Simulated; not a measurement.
# Hf2Ge4, r2SCAN with spin-orbit coupling: a self-consistent calculation at fixed positions

Program: an electronic-structure code (development build), plane waves with its own PAW datasets. The cell matches entry 2310673 of the Crystallography Open Database, at 0.990 times its volume per atom.

## Input

Lengths are in Å, energies in eV and positions fractional. Keys for the starting density, mixing and convergence are left out.

```yaml
crystal:
  lattice:
    - [3.802346, 0.0, 0.0]
    - [1.901173, -7.476334, 0.0]
    - [0.0, 0.0, -3.766868]
  atoms:
    - { symbol: Hf, position: [0.106, 0.788, 0.75] }
    - { symbol: Hf, position: [0.894, 0.212, 0.25] }
    - { symbol: Ge, position: [0.75, 0.5, 0.75] }
    - { symbol: Ge, position: [0.25, 0.5, 0.25] }
    - { symbol: Ge, position: [0.441, 0.118, 0.75] }
    - { symbol: Ge, position: [0.559, 0.882, 0.25] }
kpoints:
  mp_grid: { grid: [5, 3, 5], shift: [0.5, 0.5, 0.0] }
magnetization:
  noncollinear: true
  spin_orbit: true
scf:
  occupations: { method: fermi_dirac }
hamiltonian:
  pseudopotentials: { kind: paw_fr }
  xc: r2scan
basis:
  ecutwfc: 500
```

## Result

- Free energy: -48618.6557 eV per cell, -8103.1093 eV per atom (its zero depends on the PAW datasets)
- Energy extrapolated to zero smearing: -48618.6324 eV per cell
- Valence electrons: 108
- k-points at the start of the run: 24
- Spin: spinor wavefunctions, with every site's spin moment under 0.01 μB

Electrons near each atom are the smooth valence density's integral over a sphere (radii in Å: Hf 1.40, Ge 1.40). The spheres may overlap, only waves up to 11 Å⁻¹ are summed, and the values aren't ionic charges.

| Atom | Electrons |
|---|---|
| Hf 1 | 24.01 |
| Hf 2 | 24.01 |
| Ge 3 | 13.12 |
| Ge 4 | 13.12 |
| Ge 5 | 13.23 |
| Ge 6 | 13.23 |

Long-wave Fourier components of the smooth valence density, as its integral over the cell times exp(-iG·r), in electrons:

| h k l | d, Å | Re | Im |
|---|---|---|---|
| 0 1 0 | 7.476 | 4.51 | 0.00 |
| 0 2 0 | 3.738 | -11.5 | 0.00 |
| 1 0 0 | 3.685 | 10.7 | 0.00 |
| 1 1 0 | 3.685 | 10.7 | 0.00 |
| 0 1 1 | 3.364 | -22.2 | 0.00 |
| 0 1 -1 | 3.364 | 22.2 | 0.00 |
| 1 2 0 | 3.023 | -23.1 | 0.00 |
| 1 -1 0 | 3.023 | -23.1 | 0.00 |
| 0 2 1 | 2.653 | 3.44 | 0.00 |
| 0 2 -1 | 2.653 | -3.44 | 0.00 |
| 1 0 1 | 2.634 | 8.07 | 0.00 |
| 1 0 -1 | 2.634 | -8.07 | 0.00 |
| 1 1 1 | 2.634 | -8.07 | 0.00 |
| 1 1 -1 | 2.634 | 8.07 | 0.00 |

This state isn't known to be the ground state.
